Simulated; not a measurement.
# Tb2P2O8, r2SCAN: a self-consistent calculation at fixed positions

Program: an electronic-structure code (development build), plane waves with its own PAW datasets. The cell matches entry 9001655 of the Crystallography Open Database, at 1.049 times its volume per atom.

## Input

Lengths are in Å, energies in eV and positions fractional. Keys for the starting density, mixing and convergence are left out.

```yaml
crystal:
  lattice:
    - [-3.521038, 3.521038, 3.078908]
    - [3.521038, -3.521038, 3.078908]
    - [3.521038, 3.521038, -3.078908]
  atoms:
    - { symbol: Tb, position: [0.875, 0.125, 0.75] }
    - { symbol: Tb, position: [0.125, 0.875, 0.25] }
    - { symbol: P, position: [0.625, 0.375, 0.25] }
    - { symbol: P, position: [0.375, 0.625, 0.75] }
    - { symbol: O, position: [0.2939, 0.2175, 0.0764] }
    - { symbol: O, position: [0.2175, 0.6411, 0.9236] }
    - { symbol: O, position: [0.6411, 0.2175, 0.4236] }
    - { symbol: O, position: [0.2175, 0.2939, 0.5764] }
    - { symbol: O, position: [0.7061, 0.7825, 0.9236] }
    - { symbol: O, position: [0.7825, 0.7061, 0.4236] }
    - { symbol: O, position: [0.3589, 0.7825, 0.5764] }
    - { symbol: O, position: [0.7825, 0.3589, 0.0764] }
kpoints:
  mp_grid: { grid: [4, 4, 4], shift: [0.5, 0.5, 0.5] }
magnetization:
  spin_polarized: false
scf:
  occupations: { method: fermi_dirac, width: 0.0522 }
  lower_state_search: standard
hamiltonian:
  pseudopotentials: { kind: paw }
  xc: r2scan
basis:
  ecutwfc: 500
```

## Result

- Free energy: -25986.8918 eV per cell, -2165.5743 eV per atom (its zero depends on the PAW datasets)
- Energy extrapolated to zero smearing: -25986.8918 eV per cell
- Valence electrons: 96
- k-points at the start of the run: 32 (the crystal's symmetry wasn't imposed)
- Spin: not polarised

Electrons near each atom are the smooth valence density's integral over a sphere (radii in Å: Tb 1.40, P 1.39, O 0.95). The spheres may overlap, only waves up to 11 Å⁻¹ are summed, and the values aren't ionic charges.

| Atom | Electrons |
|---|---|
| Tb 1 | 16.65 |
| Tb 2 | 16.65 |
| P 3 | 9.32 |
| P 4 | 9.32 |
| O 5 | 5.92 |
| O 6 | 5.92 |
| O 7 | 5.92 |
| O 8 | 5.92 |
| O 9 | 5.92 |
| O 10 | 5.92 |
| O 11 | 5.92 |
| O 12 | 5.92 |

Long-wave Fourier components of the smooth valence density, as its integral over the cell times exp(-iG·r), in electrons:

| h k l | d, Å | Re | Im |
|---|---|---|---|
| 0 1 0 | 4.636 | 11.3 | 0.00 |
| 0 1 -1 | 4.636 | -11.3 | -0.01 |
| 1 0 0 | 4.636 | 11.3 | -0.01 |
| 1 0 -1 | 4.636 | 11.3 | 0.00 |
| 1 -1 1 | 3.521 | -38.0 | 0.04 |
| 1 -1 -1 | 3.521 | 38.0 | 0.00 |
| 1 1 -1 | 3.079 | -0.02 | 0.00 |
| 0 1 1 | 2.804 | 3.86 | -0.01 |
| 0 1 -2 | 2.804 | -3.85 | -0.03 |
| 1 0 1 | 2.804 | -3.85 | 0.03 |
| 1 0 -2 | 2.804 | -3.86 | -0.01 |
| 1 -2 0 | 2.804 | -3.86 | 0.01 |
| 1 -2 1 | 2.804 | -3.85 | 0.03 |
| 2 -1 0 | 2.804 | -3.85 | 0.03 |

This state isn't known to be the ground state.
